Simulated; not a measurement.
# SbMn3N, HSE06: a self-consistent calculation at fixed positions

Program: an electronic-structure code (development build), plane waves with its own PAW datasets. The cell is a known structure type with other elements put in, at an estimated volume. It was generated, and needn't be a real material.

## Input

Lengths are in Å, energies in eV and positions fractional. Keys for the starting density, mixing and convergence are left out.

```yaml
crystal:
  lattice:
    - [4.089804, 0.0, 0.0]
    - [0.0, 4.089804, 0.0]
    - [0.0, 0.0, 4.089804]
  atoms:
    - { symbol: Sb, position: [0.0, 0.0, 0.0] }
    - { symbol: Mn, position: [0.0, 0.5, 0.5] }
    - { symbol: Mn, position: [0.5, 0.0, 0.5] }
    - { symbol: Mn, position: [0.5, 0.5, 0.0] }
    - { symbol: "N", position: [0.5, 0.5, 0.5] }
kpoints:
  mp_grid: { grid: [3, 3, 3], shift: [0, 0, 0] }
magnetization:
  spin_polarized: false
scf:
  occupations: { method: fermi_dirac, width: 0.0125 }
hamiltonian:
  pseudopotentials: { kind: paw }
  xc: hse06
basis:
  ecutwfc: 420
```

## Result

The hybrid ran on the mesh above. Its free energy and density were then corrected to a 5×5×5 mesh, by adding the change that a PBE run showed between the two meshes.

- Free energy: -18559.0612 eV per cell, -3711.8122 eV per atom (its zero depends on the PAW datasets)
- Valence electrons: 65
- k-points at the start of the run: 4
- Spin: not polarised

Electrons near each atom are the smooth valence density's integral over a sphere (radii in Å: Sb 1.40, Mn 1.40, N 1.02). The spheres may overlap, only waves up to 11 Å⁻¹ are summed, and the values aren't ionic charges.

| Atom | Electrons |
|---|---|
| Sb 1 | 13.03 |
| Mn 2 | 14.69 |
| Mn 3 | 14.69 |
| Mn 4 | 14.69 |
| N 5 | 4.94 |

Long-wave Fourier components of the smooth valence density, as its integral over the cell times exp(-iG·r), in electrons:

| h k l | d, Å | Re | Im |
|---|---|---|---|
| 0 0 1 | 4.090 | -5.18 | 0.00 |
| 0 1 0 | 4.090 | -5.18 | 0.00 |
| 1 0 0 | 4.090 | -5.18 | 0.00 |
| 0 1 1 | 2.892 | 1.52 | 0.00 |
| 0 1 -1 | 2.892 | 1.52 | 0.00 |
| 1 0 1 | 2.892 | 1.52 | 0.00 |
| 1 0 -1 | 2.892 | 1.52 | 0.00 |
| 1 1 0 | 2.892 | 1.52 | 0.00 |
| 1 -1 0 | 2.892 | 1.52 | 0.00 |
| 1 1 1 | 2.361 | 30.6 | 0.00 |
| 1 1 -1 | 2.361 | 30.6 | 0.00 |
| 1 -1 1 | 2.361 | 30.6 | 0.00 |
| 1 -1 -1 | 2.361 | 30.6 | 0.00 |
| 0 0 2 | 2.045 | 31.0 | 0.00 |

This state isn't known to be the ground state.
